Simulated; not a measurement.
# V2Cl2O2, r2SCAN +U: a self-consistent calculation at fixed positions

Program: an electronic-structure code (development build), plane waves with its own PAW datasets. The cell is strained, with displaced atoms. It was generated, and needn't be a real material.

## Input

Lengths are in Å, energies in eV and positions fractional. Keys for the starting density, mixing and convergence are left out.

```yaml
crystal:
  lattice:
    - [3.771875, -0.055516, 0.011848]
    - [-0.048466, 3.300938, -0.023814]
    - [0.024792, -0.057082, 8.012276]
  atoms:
    - { symbol: V, position: [0.026103, 0.479448, 0.126371] }
    - { symbol: V, position: [0.487294, 0.980292, 0.894362] }
    - { symbol: Cl, position: [0.9803, 0.047292, 0.32737] }
    - { symbol: Cl, position: [0.471966, 0.511051, 0.688614] }
    - { symbol: O, position: [0.989099, 0.008111, 0.937091] }
    - { symbol: O, position: [0.526161, 0.475255, 0.055372] }
kpoints:
  mp_grid: { grid: [5, 6, 3], shift: [0.5, 0.0, 0.5] }
magnetization:
  spin_polarized: true
scf:
  occupations: { method: fermi_dirac, width: 0.1362 }
hamiltonian:
  pseudopotentials: { kind: paw }
  xc: r2scan
  hubbard:
    projectors: all-electron-ortho-atomic
    sites: [{ species: V, l: d, u_eff: 5.83 }]
basis:
  ecutwfc: 500
```

## Result

- Free energy: -9139.6294 eV per cell, -1523.2716 eV per atom (its zero depends on the PAW datasets)
- Energy extrapolated to zero smearing: -9139.6293 eV per cell
- Valence electrons: 52
- k-points at the start of the run: 46
- Spin: collinear
- Total spin moment of the cell: about 4.0 μB

Electrons near each atom are the smooth valence density's integral over a sphere (radii in Å: V 1.40, Cl 1.28, O 0.95). The spheres may overlap, only waves up to 11 Å⁻¹ are summed, and the values aren't ionic charges. The spin moments are the program's own, from other spheres that don't overlap.

| Atom | Electrons | Spin moment, μB |
|---|---|---|
| V 1 | 12.39 | 1.58 |
| V 2 | 12.64 | 1.53 |
| Cl 3 | 6.37 | -0.01 |
| Cl 4 | 6.36 | -0.01 |
| O 5 | 5.84 | -0.01 |
| O 6 | 5.85 | -0.02 |

Long-wave Fourier components of the smooth valence density, as its integral over the cell times exp(-iG·r), in electrons:

| h k l | d, Å | Re | Im |
|---|---|---|---|
| 0 0 1 | 8.011 | 23.1 | -0.56 |
| 0 0 2 | 4.006 | 3.65 | 0.67 |
| 1 0 0 | 3.771 | -0.01 | -1.33 |
| 1 0 1 | 3.419 | -0.56 | -16.1 |
| 1 0 -1 | 3.404 | -1.91 | 15.0 |
| 0 1 0 | 3.300 | -0.10 | -1.95 |
| 0 1 -1 | 3.066 | 3.19 | -8.13 |
| 0 1 1 | 3.036 | -2.26 | 7.26 |
| 1 0 2 | 2.754 | -2.88 | -4.00 |
| 1 0 -2 | 2.737 | -0.74 | 5.57 |
| 0 0 3 | 2.671 | 0.68 | 1.13 |
| 0 1 -2 | 2.565 | 3.35 | -23.6 |
| 0 1 2 | 2.529 | 0.83 | 23.2 |
| 1 -1 0 | 2.520 | -1.32 | 3.34 |

This state isn't known to be the ground state.
